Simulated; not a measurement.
# Br4H2, PBE: a self-consistent calculation at fixed positions

Program: an electronic-structure code (development build), plane waves with its own PAW datasets. The cell is a known structure type with other elements put in, then strained and with its atoms displaced. It was generated, and needn't be a real material.

## Input

Lengths are in Å, energies in eV and positions fractional. Keys for the starting density, mixing and convergence are left out.

```yaml
crystal:
  lattice:
    - [-0.023758, -0.011197, 5.340332]
    - [5.695035, 0.117139, -0.024021]
    - [2.96808, 5.336988, -2.69268]
  atoms:
    - { symbol: Br, position: [0.120465, 0.077359, 0.252969] }
    - { symbol: Br, position: [0.892756, 0.917666, 0.754672] }
    - { symbol: Br, position: [0.357255, 0.303409, 0.784954] }
    - { symbol: Br, position: [0.579064, 0.68392, 0.17718] }
    - { symbol: H, position: [0.234946, 0.982584, 0.984062] }
    - { symbol: H, position: [0.749027, 0.971046, 0.991482] }
kpoints:
  mp_grid: { grid: [4, 4, 4], shift: [0.5, 0.5, 0.5] }
magnetization:
  spin_polarized: false
scf:
  occupations: { method: fermi_dirac }
  lower_state_search: "off"
hamiltonian:
  pseudopotentials: { kind: paw }
  xc: pbe
basis:
  ecutwfc: 420
```

## Result

- Free energy: -11161.5801 eV per cell, -1860.2634 eV per atom (its zero depends on the PAW datasets)
- Energy extrapolated to zero smearing: -11161.4185 eV per cell
- Valence electrons: 30
- k-points at the start of the run: 32
- Spin: not polarised

Electrons near each atom are the smooth valence density's integral over a sphere (radii in Å: Br 1.40, H 0.66). The spheres may overlap, only waves up to 11 Å⁻¹ are summed, and the values aren't ionic charges.

| Atom | Electrons |
|---|---|
| Br 1 | 5.82 |
| Br 2 | 5.87 |
| Br 3 | 5.86 |
| Br 4 | 5.88 |
| H 5 | 0.46 |
| H 6 | 0.42 |

Long-wave Fourier components of the smooth valence density, as its integral over the cell times exp(-iG·r), in electrons:

| h k l | d, Å | Re | Im |
|---|---|---|---|
| 0 0 1 | 5.269 | 5.03 | 0.51 |
| 0 1 1 | 5.096 | 4.19 | 1.55 |
| 0 1 0 | 4.924 | 6.57 | 0.18 |
| 1 0 -1 | 4.771 | -1.87 | -0.77 |
| 1 0 0 | 4.756 | 0.13 | -1.79 |
| 1 -1 -1 | 3.911 | 0.55 | -0.11 |
| 1 1 0 | 3.878 | 0.32 | -0.69 |
| 1 -1 -2 | 3.188 | -12.0 | 0.49 |
| 1 1 1 | 3.162 | -11.4 | -1.84 |
| 1 -1 0 | 3.095 | 10.9 | 0.48 |
| 1 1 -1 | 3.086 | 10.1 | 0.54 |
| 0 1 2 | 3.046 | 0.60 | 1.85 |
| 1 0 -2 | 2.940 | -3.02 | -0.08 |
| 0 1 -1 | 2.936 | -1.79 | 0.64 |

This state isn't known to be the ground state.
